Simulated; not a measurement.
# Si2Co2Cr2, a composed functional: a self-consistent calculation at fixed positions

Program: an electronic-structure code (development build), plane waves with its own PAW datasets. The cell is a known structure type with other elements put in, at an estimated volume. It was generated, and needn't be a real material.

## Input

Lengths are in Å, energies in eV and positions fractional. Keys for the starting density, mixing and convergence are left out.

```yaml
crystal:
  lattice:
    - [4.033962, 0.0, 0.0]
    - [-2.016981, 3.493518, 0.0]
    - [0.0, 0.0, 5.072027]
  atoms:
    - { symbol: Si, position: [0.3333, 0.6667, 0.75] }
    - { symbol: Si, position: [0.6666, 0.3333, 0.25] }
    - { symbol: Co, position: [0.3333, 0.6667, 0.25] }
    - { symbol: Co, position: [0.6666, 0.3333, 0.75] }
    - { symbol: Cr, position: [0.0, 0.0, 0.0] }
    - { symbol: Cr, position: [0.0, 0.0, 0.5] }
kpoints:
  mp_grid: { grid: [5, 5, 4], shift: [0.0, 0.0, 0.0] }
magnetization:
  spin_polarized: false
scf:
  occupations: { method: methfessel_paxton, width: 0.025 }
  lower_state_search: "off"
hamiltonian:
  pseudopotentials: { kind: paw }
  xc: { exchange: { rpw86: 0.38, b88: 0.62 }, correlation: pbe }
basis:
  ecutwfc: 420
```

## Result

- Free energy: -18348.1319 eV per cell, -3058.0220 eV per atom (its zero depends on the PAW datasets)
- Energy extrapolated to zero smearing: -18348.1317 eV per cell
- Valence electrons: 70
- k-points at the start of the run: 27
- Spin: not polarised

Electrons near each atom are the smooth valence density's integral over a sphere (radii in Å: Si 1.40, Co 1.39, Cr 1.40). The spheres may overlap, only waves up to 11 Å⁻¹ are summed, and the values aren't ionic charges.

| Atom | Electrons |
|---|---|
| Si 1 | 3.80 |
| Si 2 | 3.80 |
| Co 3 | 17.14 |
| Co 4 | 17.14 |
| Cr 5 | 13.69 |
| Cr 6 | 13.69 |

Long-wave Fourier components of the smooth valence density, as its integral over the cell times exp(-iG·r), in electrons:

| h k l | d, Å | Re | Im |
|---|---|---|---|
| 0 1 0 | 3.494 | 5.52 | 0.00 |
| 1 0 0 | 3.494 | 5.51 | 0.00 |
| 1 -1 0 | 3.494 | 5.51 | 0.00 |
| 0 1 1 | 2.877 | 19.8 | 0.00 |
| 0 1 -1 | 2.877 | -19.8 | 0.00 |
| 1 0 1 | 2.877 | -19.8 | -0.01 |
| 1 0 -1 | 2.877 | 19.8 | 0.01 |
| 1 -1 1 | 2.877 | 19.8 | 0.01 |
| 1 -1 -1 | 2.877 | -19.8 | -0.01 |
| 0 0 2 | 2.536 | -7.73 | 0.00 |
| 0 1 2 | 2.052 | 23.2 | 0.00 |
| 0 1 -2 | 2.052 | 23.2 | 0.00 |
| 1 0 2 | 2.052 | 23.2 | 0.00 |
| 1 0 -2 | 2.052 | 23.2 | 0.00 |

This state isn't known to be the ground state.
